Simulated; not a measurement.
# K2Yb2Se4, PBE +U: a self-consistent calculation at fixed positions

Program: an electronic-structure code (development build), plane waves with its own PAW datasets. The cell matches entry 8100307 of the Crystallography Open Database, at 1.049 times its volume per atom.

## Input

Lengths are in Å, energies in eV and positions fractional. Keys for the starting density, mixing and convergence are left out.

```yaml
crystal:
  lattice:
    - [2.08882246, 1.20597867, 7.68831982]
    - [-4.17764491, 2.41195734, 15.37663963]
    - [0.0, -2.41196751, 7.68831982]
  atoms:
    - { symbol: K, position: [0.5, 0.25, 0.5] }
    - { symbol: K, position: [0.5, 0.75, 0.5] }
    - { symbol: Yb, position: [0.0, 0.0, 0.0], spin: 4.0 }
    - { symbol: Yb, position: [0.0, 0.5, 0.0], spin: 4.0 }
    - { symbol: Se, position: [0.2653, 0.13265, 0.2653] }
    - { symbol: Se, position: [0.2653, 0.63265, 0.2653] }
    - { symbol: Se, position: [0.7347, 0.36735, 0.7347] }
    - { symbol: Se, position: [0.7347, 0.86735, 0.7347] }
kpoints:
  mp_grid: { grid: [5, 3, 5], shift: [0.5, 0.0, 0.5] }
magnetization:
  spin_polarized: true
scf:
  occupations: { method: cold, width: 0.0207 }
  lower_state_search: "off"
hamiltonian:
  pseudopotentials: { kind: paw }
  xc: pbe
  hubbard:
    projectors: all-electron-ortho-atomic
    sites: [{ species: Yb, l: f, u: 6.54, j: 0.88 }]
basis:
  ecutwfc: 420
```

## Result

- Free energy: -52552.3121 eV per cell, -6569.0390 eV per atom (its zero depends on the PAW datasets)
- Valence electrons: 130
- Spin: collinear
- Total spin moment of the cell: about 1.7 μB

Electrons near each atom are the smooth valence density's integral over a sphere (radii in Å: K 1.40, Yb 1.40, Se 1.40). The spheres may overlap, only waves up to 11 Å⁻¹ are summed, and the values aren't ionic charges. The spin moments are the program's own, from other spheres that don't overlap.

| Atom | Electrons | Spin moment, μB |
|---|---|---|
| K 1 | 7.83 | 0.01 |
| K 2 | 7.83 | 0.01 |
| Yb 3 | 21.89 | 0.69 |
| Yb 4 | 21.89 | 0.69 |
| Se 5 | 15.09 | 0.06 |
| Se 6 | 15.09 | 0.06 |
| Se 7 | 15.09 | 0.06 |
| Se 8 | 15.09 | 0.06 |

Long-wave Fourier components of the smooth valence density, as its integral over the cell times exp(-iG·r), in electrons:

| h k l | d, Å | Re | Im |
|---|---|---|---|
| 1 2 1 | 7.688 | 45.6 | 0.00 |
| 2 4 2 | 3.844 | 6.80 | 0.00 |
| 0 0 1 | 3.574 | 19.4 | 0.00 |
| 1 0 0 | 3.574 | 19.4 | 0.00 |
| 0 2 0 | 3.574 | 19.4 | 0.00 |
| 1 0 1 | 3.452 | -0.25 | 0.00 |
| 0 2 1 | 3.452 | -0.27 | 0.00 |
| 1 2 0 | 3.452 | -0.27 | 0.00 |
| 1 2 2 | 3.065 | 84.5 | 0.00 |
| 2 2 1 | 3.065 | 84.5 | 0.00 |
| 1 4 1 | 3.065 | 84.4 | 0.00 |
| 2 2 2 | 2.847 | 2.50 | 0.00 |
| 1 4 2 | 2.847 | 2.49 | 0.00 |
| 2 4 1 | 2.847 | 2.49 | 0.00 |

This state isn't known to be the ground state. It didn't hold when the run was restarted.
